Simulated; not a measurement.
# Sb4V2O10, r2SCAN: a self-consistent calculation at fixed positions

Program: an electronic-structure code (development build), plane waves with its own PAW datasets. The cell is strained, with displaced atoms. It was generated, and needn't be a real material.

## Input

Lengths are in Å, energies in eV and positions fractional. Keys for the starting density, mixing and convergence are left out.

```yaml
crystal:
  lattice:
    - [9.23678782, 2.93556598, 0.07020451]
    - [8.9607079, -1.89925814, 0.148833]
    - [0.43272333, 0.11831478, -5.53853564]
  atoms:
    - { symbol: Sb, position: [0.88561946, 0.44473809, 0.85225249] }
    - { symbol: Sb, position: [0.55837632, 0.12407637, 0.64562336] }
    - { symbol: Sb, position: [0.11920237, 0.56161723, 0.14652214] }
    - { symbol: Sb, position: [0.43791736, 0.88689966, 0.33978614] }
    - { symbol: V, position: [0.37022433, 0.63697089, 0.75353428] }
    - { symbol: V, position: [0.63136759, 0.36337284, 0.24908917] }
    - { symbol: O, position: [0.0501287, 0.94988689, 0.75174381] }
    - { symbol: O, position: [0.95462866, 0.04883336, 0.24825692] }
    - { symbol: O, position: [0.56321042, 0.57657938, 0.98030589] }
    - { symbol: O, position: [0.41569805, 0.44015799, 0.52484513] }
    - { symbol: O, position: [0.44758595, 0.40733647, 0.0189603] }
    - { symbol: O, position: [0.58846788, 0.55281438, 0.47772861] }
    - { symbol: O, position: [0.62183117, 0.79418157, 0.65109697] }
    - { symbol: O, position: [0.21235983, 0.38077278, 0.85233379] }
    - { symbol: O, position: [0.36878425, 0.21210615, 0.3550471] }
    - { symbol: O, position: [0.79019309, 0.62480977, 0.14936343] }
kpoints:
  mp_grid: { grid: [4, 4, 3], shift: [0.0, 0.5, 0.0] }
magnetization:
  spin_polarized: false
scf:
  occupations: { method: fermi_dirac }
  lower_state_search: "off"
hamiltonian:
  pseudopotentials: { kind: paw }
  xc: r2scan
basis:
  ecutwfc: 500
```

## Result

- Free energy: -37518.3099 eV per cell, -2344.8944 eV per atom (its zero depends on the PAW datasets)
- Energy extrapolated to zero smearing: -37518.2265 eV per cell
- Valence electrons: 146
- k-points at the start of the run: 24
- Spin: not polarised

Electrons near each atom are the smooth valence density's integral over a sphere (radii in Å: Sb 1.40, V 1.40, O 0.95). The spheres may overlap, only waves up to 11 Å⁻¹ are summed, and the values aren't ionic charges.

| Atom | Electrons |
|---|---|
| Sb 1 | 13.27 |
| Sb 2 | 13.29 |
| Sb 3 | 13.27 |
| Sb 4 | 13.11 |
| V 5 | 13.91 |
| V 6 | 13.88 |
| O 7 | 5.81 |
| O 8 | 5.79 |
| O 9 | 5.72 |
| O 10 | 5.83 |
| O 11 | 5.72 |
| O 12 | 5.77 |
| O 13 | 5.74 |
| O 14 | 5.79 |
| O 15 | 5.75 |
| O 16 | 5.79 |

Long-wave Fourier components of the smooth valence density, as its integral over the cell times exp(-iG·r), in electrons:

| h k l | d, Å | Re | Im |
|---|---|---|---|
| 1 1 0 | 9.037 | 6.08 | 0.77 |
| 0 0 1 | 5.541 | 1.15 | -0.35 |
| 1 1 1 | 4.862 | -0.39 | -0.27 |
| 1 0 0 | 4.781 | -32.4 | -0.35 |
| 1 1 -1 | 4.597 | 0.48 | -0.61 |
| 0 1 0 | 4.524 | -31.6 | -0.69 |
| 2 2 0 | 4.519 | 8.97 | 0.80 |
| 2 1 0 | 3.980 | 11.4 | -0.04 |
| 1 0 1 | 3.715 | 26.6 | -0.02 |
| 2 2 1 | 3.615 | 1.21 | 0.73 |
| 1 2 0 | 3.570 | 13.0 | -1.03 |
| 0 1 -1 | 3.534 | -21.7 | 2.01 |
| 1 0 -1 | 3.532 | 21.6 | -0.16 |
| 0 1 1 | 3.476 | -26.5 | 0.20 |

This state isn't known to be the ground state.
